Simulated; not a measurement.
# Cu4S8Tm4, PBE: a self-consistent calculation at fixed positions

Program: an electronic-structure code (development build), plane waves with its own PAW datasets. The cell matches entry 7221519 of the Crystallography Open Database, at 1.010 times its volume per atom.

## Input

Lengths are in Å, energies in eV and positions fractional. Keys for the starting density, mixing and convergence are left out.

```yaml
crystal:
  lattice:
    - [13.301583, 0.0, 0.0]
    - [0.0, 3.951054, 0.0]
    - [0.0, 0.0, 6.274087]
  atoms:
    - { symbol: Cu, position: [0.4456, 0.25, 0.3921] }
    - { symbol: Cu, position: [0.0544, 0.75, 0.8921] }
    - { symbol: Cu, position: [0.9456, 0.25, 0.1079] }
    - { symbol: Cu, position: [0.5544, 0.75, 0.6079] }
    - { symbol: S, position: [0.4611, 0.25, 0.7607] }
    - { symbol: S, position: [0.0389, 0.75, 0.2607] }
    - { symbol: S, position: [0.9611, 0.25, 0.7393] }
    - { symbol: S, position: [0.5389, 0.75, 0.2393] }
    - { symbol: S, position: [0.2917, 0.25, 0.2287] }
    - { symbol: S, position: [0.2083, 0.75, 0.7287] }
    - { symbol: S, position: [0.7917, 0.25, 0.2713] }
    - { symbol: S, position: [0.7083, 0.75, 0.7713] }
    - { symbol: Tm, position: [0.13466, 0.25, 0.49373] }
    - { symbol: Tm, position: [0.36534, 0.75, 0.99373] }
    - { symbol: Tm, position: [0.63466, 0.25, 0.00627] }
    - { symbol: Tm, position: [0.86534, 0.75, 0.50627] }
kpoints:
  mp_grid: { grid: [2, 5, 3], shift: [0.0, 0.0, 0.5] }
magnetization:
  spin_polarized: false
scf:
  occupations: { method: fermi_dirac }
  lower_state_search: "off"
hamiltonian:
  pseudopotentials: { kind: paw }
  xc: pbe
basis:
  ecutwfc: 420
```

## Result

- Free energy: -85382.0465 eV per cell, -5336.3779 eV per atom (its zero depends on the PAW datasets)
- Energy extrapolated to zero smearing: -85381.2258 eV per cell
- Valence electrons: 216
- k-points at the start of the run: 12
- Spin: not polarised

Electrons near each atom are the smooth valence density's integral over a sphere (radii in Å: Cu 1.40, S 1.32, Tm 1.40). The spheres may overlap, only waves up to 11 Å⁻¹ are summed, and the values aren't ionic charges.

| Atom | Electrons |
|---|---|
| Cu 1 | 18.49 |
| Cu 2 | 18.49 |
| Cu 3 | 18.49 |
| Cu 4 | 18.49 |
| S 5 | 5.43 |
| S 6 | 5.43 |
| S 7 | 5.43 |
| S 8 | 5.43 |
| S 9 | 5.45 |
| S 10 | 5.45 |
| S 11 | 5.45 |
| S 12 | 5.45 |
| Tm 13 | 20.85 |
| Tm 14 | 20.85 |
| Tm 15 | 20.85 |
| Tm 16 | 20.85 |

Long-wave Fourier components of the smooth valence density, as the integral over the cell of the density times exp(-iG·r), in electrons:

| h k l | d, Å | Re | Im |
|---|---|---|---|
| 2 0 0 | 6.651 | 45.3 | 0.00 |
| 1 0 1 | 5.675 | -4.09 | 0.00 |
| 1 0 -1 | 5.675 | -4.09 | 0.00 |
| 2 0 1 | 4.564 | 24.1 | 0.00 |
| 2 0 -1 | 4.564 | -24.1 | 0.00 |
| 3 0 1 | 3.621 | 82.7 | 0.00 |
| 3 0 -1 | 3.621 | 82.7 | 0.00 |
| 2 1 0 | 3.397 | -15.6 | 0.00 |
| 2 -1 0 | 3.397 | 15.6 | 0.00 |
| 0 1 1 | 3.343 | -40.7 | 0.00 |
| 0 1 -1 | 3.343 | 40.7 | 0.00 |
| 4 0 0 | 3.325 | -39.2 | 0.00 |
| 1 1 1 | 3.243 | 63.0 | 0.00 |
| 1 1 -1 | 3.243 | 63.0 | 0.00 |

This state isn't known to be the ground state. Spin polarisation was switched off, and a magnetic state may lie much lower.
